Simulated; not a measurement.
# O6SmTa2, PBE: a self-consistent calculation at fixed positions

Program: an electronic-structure code (development build), plane waves with its own PAW datasets. The cell is a known structure type with other elements put in, at an estimated volume. It was generated, and needn't be a real material.

## Input

Lengths are in Å, energies in eV and positions fractional. Keys for the starting density, mixing and convergence are left out.

```yaml
crystal:
  lattice:
    - [3.85021732, 0.0, 0.0]
    - [0.0, 3.85021732, 0.0]
    - [0.0, 0.0, 7.74194529]
  atoms:
    - { symbol: O, position: [0.0, 0.5, 0.221] }
    - { symbol: O, position: [0.0, 0.5, 0.779] }
    - { symbol: O, position: [0.5, 0.5, 0.5] }
    - { symbol: O, position: [0.5, 0.5, 0.0] }
    - { symbol: Sm, position: [0.0, 0.0, 0.0] }
    - { symbol: O, position: [0.5, 0.0, 0.224] }
    - { symbol: O, position: [0.5, 0.0, 0.776] }
    - { symbol: Ta, position: [0.5, 0.5, 0.2595] }
    - { symbol: Ta, position: [0.5, 0.5, 0.7405] }
kpoints:
  mp_grid: { grid: [5, 5, 3], shift: [0.5, 0.5, 0.0] }
magnetization:
  spin_polarized: true
scf:
  occupations: { method: fermi_dirac }
hamiltonian:
  pseudopotentials: { kind: paw }
  xc: pbe
basis:
  ecutwfc: 420
```

## Result

- Free energy: -31525.1944 eV per cell, -3502.7994 eV per atom (its zero depends on the PAW datasets)
- Energy extrapolated to zero smearing: -31525.0736 eV per cell
- Valence electrons: 78
- k-points at the start of the run: 18
- Spin: collinear
- Total spin moment of the cell: about 5.6 μB

Electrons near each atom are the smooth valence density's integral over a sphere (radii in Å: O 0.95, Sm 1.40, Ta 1.40). The spheres may overlap, only waves up to 11 Å⁻¹ are summed, and the values aren't ionic charges. The spin moments are the program's own, from other spheres that don't overlap.

| Atom | Electrons | Spin moment, μB |
|---|---|---|
| O 1 | 5.86 | -0.01 |
| O 2 | 5.86 | -0.01 |
| O 3 | 5.89 | 0.00 |
| O 4 | 5.85 | -0.01 |
| Sm 5 | 13.78 | 5.44 |
| O 6 | 5.86 | -0.01 |
| O 7 | 5.86 | -0.01 |
| Ta 8 | 12.33 | 0.00 |
| Ta 9 | 12.33 | 0.00 |

Long-wave Fourier components of the smooth valence density, as its integral over the cell times exp(-iG·r), in electrons:

| h k l | d, Å | Re | Im |
|---|---|---|---|
| 0 0 1 | 7.742 | 16.9 | 0.00 |
| 0 0 2 | 3.871 | -14.5 | 0.00 |
| 0 1 0 | 3.850 | -15.8 | 0.00 |
| 1 0 0 | 3.850 | -15.8 | 0.00 |
| 0 1 1 | 3.447 | 10.5 | 0.00 |
| 0 1 -1 | 3.447 | 10.5 | 0.00 |
| 1 0 1 | 3.447 | 10.9 | 0.00 |
| 1 0 -1 | 3.447 | 10.9 | 0.00 |
| 0 1 2 | 2.730 | 10.8 | 0.00 |
| 0 1 -2 | 2.730 | 10.8 | 0.00 |
| 1 0 2 | 2.730 | 11.1 | 0.00 |
| 1 0 -2 | 2.730 | 11.1 | 0.00 |
| 1 1 0 | 2.723 | 11.0 | 0.00 |
| 1 -1 0 | 2.723 | 11.0 | 0.00 |

This state isn't known to be the ground state. An open f shell has many self-consistent states, and a run often ends in a higher one.
